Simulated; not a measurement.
# Ge2CeAg2, PBE: a self-consistent calculation at fixed positions

Program: an electronic-structure code (development build), plane waves with its own PAW datasets. The cell is a slab in vacuum. It was generated, and needn't be a real material.

## Input

Lengths are in Å, energies in eV and positions fractional. Keys for the starting density, mixing and convergence are left out.

```yaml
crystal:
  lattice:
    - [4.328915, 0.0, 0.0]
    - [2.384006, -5.646237, 0.0]
    - [0.0, 0.0, 17.052954]
  atoms:
    - { symbol: Ge, position: [0.267131, 0.474151, 0.21292] }
    - { symbol: Ge, position: [0.567728, 0.811885, 0.030708] }
    - { symbol: Ce, position: [0.967589, 0.128809, 0.112762] }
    - { symbol: Ag, position: [0.628925, 0.698414, 0.18247] }
    - { symbol: Ag, position: [0.267202, 0.522048, 0.058475] }
kpoints:
  mp_grid: { grid: [5, 3, 1], shift: [0.0, 0.0, 0.0] }
magnetization:
  spin_polarized: false
scf:
  occupations: { method: fermi_dirac }
  lower_state_search: "off"
hamiltonian:
  pseudopotentials: { kind: paw }
  xc: pbe
basis:
  ecutwfc: 420
```

## Result

- Free energy: -30345.0536 eV per cell, -6069.0107 eV per atom (its zero depends on the PAW datasets)
- Energy extrapolated to zero smearing: -30344.8903 eV per cell
- Valence electrons: 78
- k-points at the start of the run: 8
- Spin: not polarised

Electrons near each atom are the smooth valence density's integral over a sphere (radii in Å: Ge 1.40, Ce 1.40, Ag 1.40). The spheres may overlap, only waves up to 11 Å⁻¹ are summed, and the values aren't ionic charges.

| Atom | Electrons |
|---|---|
| Ge 1 | 12.79 |
| Ge 2 | 12.77 |
| Ce 3 | 9.22 |
| Ag 4 | 18.14 |
| Ag 5 | 18.07 |

Long-wave Fourier components of the smooth valence density, as its integral over the cell times exp(-iG·r), in electrons:

| h k l | d, Å | Re | Im |
|---|---|---|---|
| 0 0 1 | 17.053 | 50.7 | -47.4 |
| 0 0 2 | 8.527 | 3.49 | -46.7 |
| 0 0 3 | 5.684 | -10.7 | -14.9 |
| 0 1 0 | 5.646 | -23.4 | 21.4 |
| 0 1 1 | 5.360 | 0.11 | 32.3 |
| 0 1 -1 | 5.360 | -22.6 | -3.12 |
| 0 1 2 | 4.708 | 17.5 | 15.2 |
| 0 1 -2 | 4.708 | -3.42 | -9.95 |
| 0 0 4 | 4.263 | 7.55 | -1.09 |
| 1 1 0 | 4.093 | -6.62 | 0.94 |
| 0 1 3 | 4.006 | 6.62 | -3.11 |
| 0 1 -3 | 4.006 | 5.52 | 2.75 |
| 1 0 0 | 3.988 | -16.8 | -9.19 |
| 1 1 1 | 3.980 | -3.42 | 4.00 |

This state isn't known to be the ground state.
